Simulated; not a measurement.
# La2GeMgO6, PBE: a self-consistent calculation at fixed positions

Program: an electronic-structure code (development build), plane waves with its own PAW datasets. The cell is strained, with displaced atoms. It was generated, and needn't be a real material.

## Input

Lengths are in Å, energies in eV and positions fractional. Keys for the starting density, mixing and convergence are left out.

```yaml
crystal:
  lattice:
    - [2.850986, 1.641568, 4.585603]
    - [-2.84597, 1.641972, 4.582347]
    - [0.002858, -3.285126, 4.584543]
  atoms:
    - { symbol: La, position: [0.756076, 0.751401, 0.746618] }
    - { symbol: Ge, position: [0.499266, 0.512845, 0.502736] }
    - { symbol: Mg, position: [0.013661, 0.991192, 0.998439] }
    - { symbol: O, position: [0.690627, 0.263079, 0.786562] }
    - { symbol: O, position: [0.799944, 0.69779, 0.252151] }
    - { symbol: O, position: [0.261168, 0.788407, 0.686323] }
    - { symbol: O, position: [0.196521, 0.326685, 0.730131] }
    - { symbol: O, position: [0.719898, 0.207574, 0.33269] }
    - { symbol: O, position: [0.328956, 0.735512, 0.201016] }
    - { symbol: La, position: [0.246774, 0.251976, 0.248215] }
kpoints:
  mp_grid: { grid: [4, 4, 4], shift: [0.5, 0.5, 0.0] }
magnetization:
  spin_polarized: false
scf:
  occupations: { method: fermi_dirac }
  lower_state_search: "off"
hamiltonian:
  pseudopotentials: { kind: paw }
  xc: pbe
basis:
  ecutwfc: 420
```

## Result

- Free energy: -22136.4367 eV per cell, -2213.6437 eV per atom (its zero depends on the PAW datasets)
- Energy extrapolated to zero smearing: -22136.4367 eV per cell
- Valence electrons: 82
- k-points at the start of the run: 32
- Spin: not polarised

Electrons near each atom are the smooth valence density's integral over a sphere (radii in Å: La 1.40, Ge 1.40, Mg 1.40, O 0.95). The spheres may overlap, only waves up to 11 Å⁻¹ are summed, and the values aren't ionic charges.

| Atom | Electrons |
|---|---|
| La 1 | 8.09 |
| Ge 2 | 14.14 |
| Mg 3 | 9.49 |
| O 4 | 5.68 |
| O 5 | 5.70 |
| O 6 | 5.73 |
| O 7 | 5.69 |
| O 8 | 5.68 |
| O 9 | 5.70 |
| La 10 | 8.03 |

Long-wave Fourier components of the smooth valence density, as its integral over the cell times exp(-iG·r), in electrons:

| h k l | d, Å | Re | Im |
|---|---|---|---|
| 1 0 0 | 4.644 | -5.28 | -0.49 |
| 0 1 0 | 4.641 | -5.63 | 1.73 |
| 0 0 1 | 4.639 | -5.89 | 0.65 |
| 1 1 1 | 4.584 | -5.17 | 0.85 |
| 1 0 1 | 4.010 | 16.1 | 0.05 |
| 0 1 1 | 4.006 | 16.3 | 0.09 |
| 1 1 0 | 4.005 | 16.0 | 0.00 |
| 1 -1 0 | 2.849 | 13.6 | 0.48 |
| 0 1 -1 | 2.846 | 13.6 | 1.36 |
| 1 0 -1 | 2.845 | 14.3 | -1.81 |
| 2 1 1 | 2.822 | 16.0 | -0.42 |
| 1 1 2 | 2.820 | 15.9 | -0.43 |
| 1 2 1 | 2.819 | 15.3 | -1.09 |
| 1 -1 1 | 2.428 | -1.14 | -2.31 |

This state isn't known to be the ground state.
